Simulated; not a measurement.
# Sr2MoFeO6, r2SCAN: a self-consistent calculation at fixed positions

Program: an electronic-structure code (development build), plane waves with its own PAW datasets. The cell is strained, with displaced atoms. It was generated, and needn't be a real material.

## Input

Lengths are in Å, energies in eV and positions fractional. Keys for the starting density, mixing and convergence are left out.

```yaml
crystal:
  lattice:
    - [0.038762, 5.297208, 0.024703]
    - [5.452404, 0.038762, -0.037295]
    - [2.772043, 2.650459, -3.995166]
  atoms:
    - { symbol: Sr, position: [0.744698, 0.237342, 0.49528] }
    - { symbol: Sr, position: [0.239689, 0.760219, 0.493441] }
    - { symbol: Mo, position: [0.497495, 0.496985, 0.011027], spin: 2.0 }
    - { symbol: Fe, position: [0.995647, 0.016506, 0.993152], spin: 4.0 }
    - { symbol: O, position: [0.237527, 0.243274, 0.537576] }
    - { symbol: O, position: [0.770758, 0.776496, 0.457868] }
    - { symbol: O, position: [0.236658, 0.225945, 0.015433] }
    - { symbol: O, position: [0.238326, 0.755373, 0.995133] }
    - { symbol: O, position: [0.763557, 0.743758, 0.004315] }
    - { symbol: O, position: [0.752225, 0.249509, 0.003615] }
kpoints:
  mp_grid: { grid: [4, 4, 5], shift: [0.0, 0.5, 0.5] }
magnetization:
  spin_polarized: true
scf:
  occupations: { method: fermi_dirac }
hamiltonian:
  pseudopotentials: { kind: paw }
  xc: r2scan
basis:
  ecutwfc: 500
```

## Result

- Free energy: -19983.5258 eV per cell, -1998.3526 eV per atom (its zero depends on the PAW datasets)
- Energy extrapolated to zero smearing: -19983.4988 eV per cell
- Valence electrons: 86
- k-points at the start of the run: 40
- Spin: collinear
- Total spin moment of the cell: about 0.0 μB

Electrons near each atom are the smooth valence density's integral over a sphere (radii in Å: Sr 1.40, Mo 1.40, Fe 1.40, O 0.95). The spheres may overlap, only waves up to 11 Å⁻¹ are summed, and the values aren't ionic charges. The spin moments are the program's own, from other spheres that don't overlap.

| Atom | Electrons | Spin moment, μB |
|---|---|---|
| Sr 1 | 8.08 | 0.00 |
| Sr 2 | 8.07 | 0.00 |
| Mo 3 | 13.22 | -0.52 |
| Fe 4 | 17.66 | 0.85 |
| O 5 | 5.78 | 0.01 |
| O 6 | 5.75 | 0.00 |
| O 7 | 5.80 | -0.01 |
| O 8 | 5.77 | -0.01 |
| O 9 | 5.79 | -0.03 |
| O 10 | 5.84 | 0.01 |

Long-wave Fourier components of the smooth valence density, as the integral over the cell of the density times exp(-iG·r), in electrons:

| h k l | d, Å | Re | Im |
|---|---|---|---|
| 0 1 1 | 4.530 | 3.93 | -0.41 |
| 0 1 0 | 4.473 | 5.95 | -1.54 |
| 1 0 0 | 4.431 | 5.86 | 0.19 |
| 1 0 1 | 4.394 | 5.71 | 1.36 |
| 0 0 1 | 3.989 | 20.6 | -1.30 |
| 1 1 1 | 3.827 | 20.2 | -2.75 |
| 1 -1 0 | 3.772 | 20.1 | 0.07 |
| 1 1 2 | 2.765 | 17.6 | 1.38 |
| 1 -1 -1 | 2.763 | 17.6 | 0.64 |
| 1 1 0 | 2.757 | 17.6 | -0.05 |
| 0 2 1 | 2.726 | 17.0 | -3.35 |
| 1 -1 1 | 2.719 | 17.1 | -0.18 |
| 2 0 1 | 2.648 | 16.6 | 1.51 |
| 0 1 2 | 2.403 | 1.12 | 0.66 |

This state isn't known to be the ground state.
